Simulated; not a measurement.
# Ti2Cs2Cd2Se6, r2SCAN: a self-consistent calculation at fixed positions

Program: an electronic-structure code (development build), plane waves with its own PAW datasets. The cell is disordered. It was generated, and needn't be a real material.

## Input

Lengths are in Å, energies in eV and positions fractional. Keys for the starting density, mixing and convergence are left out.

```yaml
crystal:
  lattice:
    - [7.378562, 0.321392, 0.225866]
    - [1.37467, 6.951959, -0.410827]
    - [-0.569447, 0.517763, 7.623846]
  atoms:
    - { symbol: Ti, position: [0.811285, 0.678907, 0.564339] }
    - { symbol: Ti, position: [0.224713, 0.401983, 0.31372] }
    - { symbol: Cs, position: [0.004829, 0.878674, 0.083654] }
    - { symbol: Cs, position: [0.671119, 0.213687, 0.630921] }
    - { symbol: Cd, position: [0.610055, 0.533285, 0.240184] }
    - { symbol: Cd, position: [0.426084, 0.956708, 0.31658] }
    - { symbol: Se, position: [0.140291, 0.846808, 0.530279] }
    - { symbol: Se, position: [0.110334, 0.336704, 0.673814] }
    - { symbol: Se, position: [0.329502, 0.993641, 0.787771] }
    - { symbol: Se, position: [0.318652, 0.581413, 0.802919] }
    - { symbol: Se, position: [0.97548, 0.373623, 0.002158] }
    - { symbol: Se, position: [0.624548, 0.713108, 0.906493] }
kpoints:
  mp_grid: { grid: [3, 3, 3], shift: [0.0, 0.0, 0.5] }
magnetization:
  spin_polarized: false
scf:
  occupations: { method: cold, width: 0.1095 }
  lower_state_search: "off"
hamiltonian:
  pseudopotentials: { kind: paw }
  xc: r2scan
basis:
  ecutwfc: 500
```

## Result

- Free energy: -65783.9986 eV per cell, -5481.9999 eV per atom (its zero depends on the PAW datasets)
- Energy extrapolated to zero smearing: -65783.9953 eV per cell
- Valence electrons: 178
- k-points at the start of the run: 14
- Spin: not polarised

Electrons near each atom are the smooth valence density's integral over a sphere (radii in Å: Ti 1.40, Cs 1.40, Cd 1.40, Se 1.40). The spheres may overlap, only waves up to 11 Å⁻¹ are summed, and the values aren't ionic charges.

| Atom | Electrons |
|---|---|
| Ti 1 | 10.32 |
| Ti 2 | 10.27 |
| Cs 3 | 6.70 |
| Cs 4 | 6.69 |
| Cd 5 | 18.63 |
| Cd 6 | 18.62 |
| Se 7 | 14.85 |
| Se 8 | 14.91 |
| Se 9 | 14.85 |
| Se 10 | 14.79 |
| Se 11 | 14.87 |
| Se 12 | 14.88 |

Long-wave Fourier components of the smooth valence density, as its integral over the cell times exp(-iG·r), in electrons:

| h k l | d, Å | Re | Im |
|---|---|---|---|
| 0 0 1 | 7.656 | -4.89 | 13.2 |
| 1 0 0 | 7.178 | -9.47 | -25.8 |
| 0 1 0 | 6.901 | -17.9 | 21.2 |
| 1 1 0 | 5.684 | -19.5 | -42.2 |
| 1 0 -1 | 5.346 | -18.8 | -2.37 |
| 0 1 1 | 5.136 | -16.3 | -0.56 |
| 1 0 1 | 5.133 | 13.0 | 29.2 |
| 0 1 -1 | 5.116 | -14.8 | -3.87 |
| 1 1 -1 | 4.628 | 2.27 | -13.6 |
| 1 1 1 | 4.502 | -5.12 | -20.8 |
| 1 -1 0 | 4.478 | -1.58 | 2.43 |
| 1 -1 -1 | 3.913 | 20.2 | 28.4 |
| 0 0 2 | 3.828 | -22.8 | 11.2 |
| 1 -1 1 | 3.819 | -9.32 | 16.2 |

This state isn't known to be the ground state.
